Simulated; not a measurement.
# Mn4V2Ga2, a composed functional: a self-consistent calculation at fixed positions

Program: an electronic-structure code (development build), plane waves with its own PAW datasets. The cell is strained, with displaced atoms. It was generated, and needn't be a real material.

## Input

Lengths are in Å, energies in eV and positions fractional. Keys for the starting density, mixing and convergence are left out.

```yaml
crystal:
  lattice:
    - [-3.015477, -0.014904, 3.004658]
    - [3.039794, 0.011087, 3.028975]
    - [0.02599, 6.026987, -0.003817]
  atoms:
    - { symbol: Mn, position: [0.071738, 0.457919, 0.25484] }
    - { symbol: Mn, position: [0.494202, 0.036577, 0.723749] }
    - { symbol: Mn, position: [0.932601, 0.465209, 0.766649] }
    - { symbol: Mn, position: [0.456388, 0.006691, 0.265761] }
    - { symbol: V, position: [0.987875, 0.920592, 0.511702] }
    - { symbol: V, position: [0.452184, 0.488112, 0.986943] }
    - { symbol: Ga, position: [0.068303, 0.033315, 0.980656] }
    - { symbol: Ga, position: [0.471997, 0.449458, 0.521004] }
kpoints:
  mp_grid: { grid: [4, 4, 3], shift: [0.0, 0.0, 0.0] }
magnetization:
  spin_polarized: false
scf:
  occupations: { method: gaussian, width: 0.0541 }
  lower_state_search: "off"
hamiltonian:
  pseudopotentials: { kind: paw }
  xc: { exchange: { slater: 0.51, pbe: 0.49 }, correlation: lyp }
basis:
  ecutwfc: 420
```

## Result

- Free energy: -28625.6399 eV per cell, -3578.2050 eV per atom (its zero depends on the PAW datasets)
- Energy extrapolated to zero smearing: -28625.6307 eV per cell
- Valence electrons: 112
- k-points at the start of the run: 26
- Spin: not polarised

Electrons near each atom are the smooth valence density's integral over a sphere (radii in Å: Mn 1.40, V 1.40, Ga 1.40). The spheres may overlap, only waves up to 11 Å⁻¹ are summed, and the values aren't ionic charges.

| Atom | Electrons |
|---|---|
| Mn 1 | 14.77 |
| Mn 2 | 14.96 |
| Mn 3 | 14.83 |
| Mn 4 | 14.68 |
| V 5 | 12.29 |
| V 6 | 12.41 |
| Ga 7 | 12.54 |
| Ga 8 | 12.69 |

Long-wave Fourier components of the smooth valence density, as the integral over the cell of the density times exp(-iG·r), in electrons:

| h k l | d, Å | Re | Im |
|---|---|---|---|
| 0 0 1 | 6.027 | -2.57 | 4.56 |
| 0 1 0 | 4.291 | -0.53 | -10.8 |
| 1 0 0 | 4.257 | -2.25 | -12.7 |
| 0 1 1 | 3.504 | -0.23 | -4.49 |
| 1 0 -1 | 3.489 | 15.7 | -4.29 |
| 0 1 -1 | 3.487 | -4.20 | -3.13 |
| 1 0 1 | 3.466 | -7.13 | -5.26 |
| 1 -1 0 | 3.027 | -4.45 | -6.20 |
| 1 1 0 | 3.017 | -8.98 | 1.85 |
| 0 0 2 | 3.013 | -6.63 | 1.42 |
| 1 -1 -1 | 2.715 | -6.33 | 3.55 |
| 1 1 -1 | 2.699 | -1.07 | -15.9 |
| 1 1 1 | 2.696 | 5.11 | -6.51 |
| 1 -1 1 | 2.696 | 10.4 | 5.58 |

This state isn't known to be the ground state. Spin polarisation was switched off, and a magnetic state may lie much lower.
